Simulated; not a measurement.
# Pt4Eu2, PBE: a self-consistent calculation at fixed positions

Program: an electronic-structure code (development build), plane waves with its own PAW datasets. The cell is a known structure type with other elements put in, then strained and with its atoms displaced. It was generated, and needn't be a real material.

## Input

Lengths are in Å, energies in eV and positions fractional. Keys for the starting density, mixing and convergence are left out.

```yaml
crystal:
  lattice:
    - [-0.05606, 4.248866, 4.14411]
    - [3.754338, -0.033404, 4.121455]
    - [3.790965, 4.262838, -0.070032]
  atoms:
    - { symbol: Pt, position: [0.622233, 0.625294, 0.629359] }
    - { symbol: Pt, position: [0.132131, 0.619755, 0.607714] }
    - { symbol: Pt, position: [0.631909, 0.636992, 0.133794] }
    - { symbol: Pt, position: [0.620395, 0.120658, 0.620718] }
    - { symbol: Eu, position: [0.007708, 0.02196, 0.989795] }
    - { symbol: Eu, position: [0.237846, 0.264041, 0.256884] }
kpoints:
  mp_grid: { grid: [4, 4, 4], shift: [0.5, 0.5, 0.0] }
magnetization:
  spin_polarized: true
scf:
  occupations: { method: cold, width: 0.1076 }
hamiltonian:
  pseudopotentials: { kind: paw }
  xc: pbe
basis:
  ecutwfc: 420
```

## Result

- Free energy: -67629.7780 eV per cell, -11271.6297 eV per atom (its zero depends on the PAW datasets)
- Energy extrapolated to zero smearing: -67629.8125 eV per cell
- Valence electrons: 106
- k-points at the start of the run: 32
- Spin: collinear
- Total spin moment of the cell: about 13.8 μB

Electrons near each atom are the smooth valence density's integral over a sphere (radii in Å: Pt 1.40, Eu 1.40). The spheres may overlap, only waves up to 11 Å⁻¹ are summed, and the values aren't ionic charges. The spin moments are the program's own, from other spheres that don't overlap.

| Atom | Electrons | Spin moment, μB |
|---|---|---|
| Pt 1 | 16.84 | -0.06 |
| Pt 2 | 16.83 | -0.07 |
| Pt 3 | 16.82 | -0.07 |
| Pt 4 | 16.83 | -0.07 |
| Eu 5 | 14.76 | 6.76 |
| Eu 6 | 14.77 | 6.72 |

Long-wave Fourier components of the smooth valence density, as its integral over the cell times exp(-iG·r), in electrons:

| h k l | d, Å | Re | Im |
|---|---|---|---|
| 0 0 1 | 4.740 | -9.80 | 6.69 |
| 1 0 0 | 4.723 | -7.07 | 6.48 |
| 0 1 0 | 4.679 | -8.06 | 6.50 |
| 1 1 1 | 4.631 | -6.47 | -9.09 |
| 1 0 1 | 4.272 | 1.12 | -0.28 |
| 1 1 0 | 4.167 | -2.26 | -2.05 |
| 0 1 1 | 3.800 | 2.53 | 0.68 |
| 0 1 -1 | 3.000 | 19.1 | -2.70 |
| 2 1 1 | 2.966 | 18.7 | -3.18 |
| 1 -1 0 | 2.846 | 18.2 | 3.66 |
| 1 0 -1 | 2.841 | 18.3 | 2.01 |
| 1 1 2 | 2.832 | 18.2 | 4.54 |
| 1 2 1 | 2.776 | 17.1 | -5.76 |
| 1 0 2 | 2.550 | 23.1 | 20.1 |

This state isn't known to be the ground state.
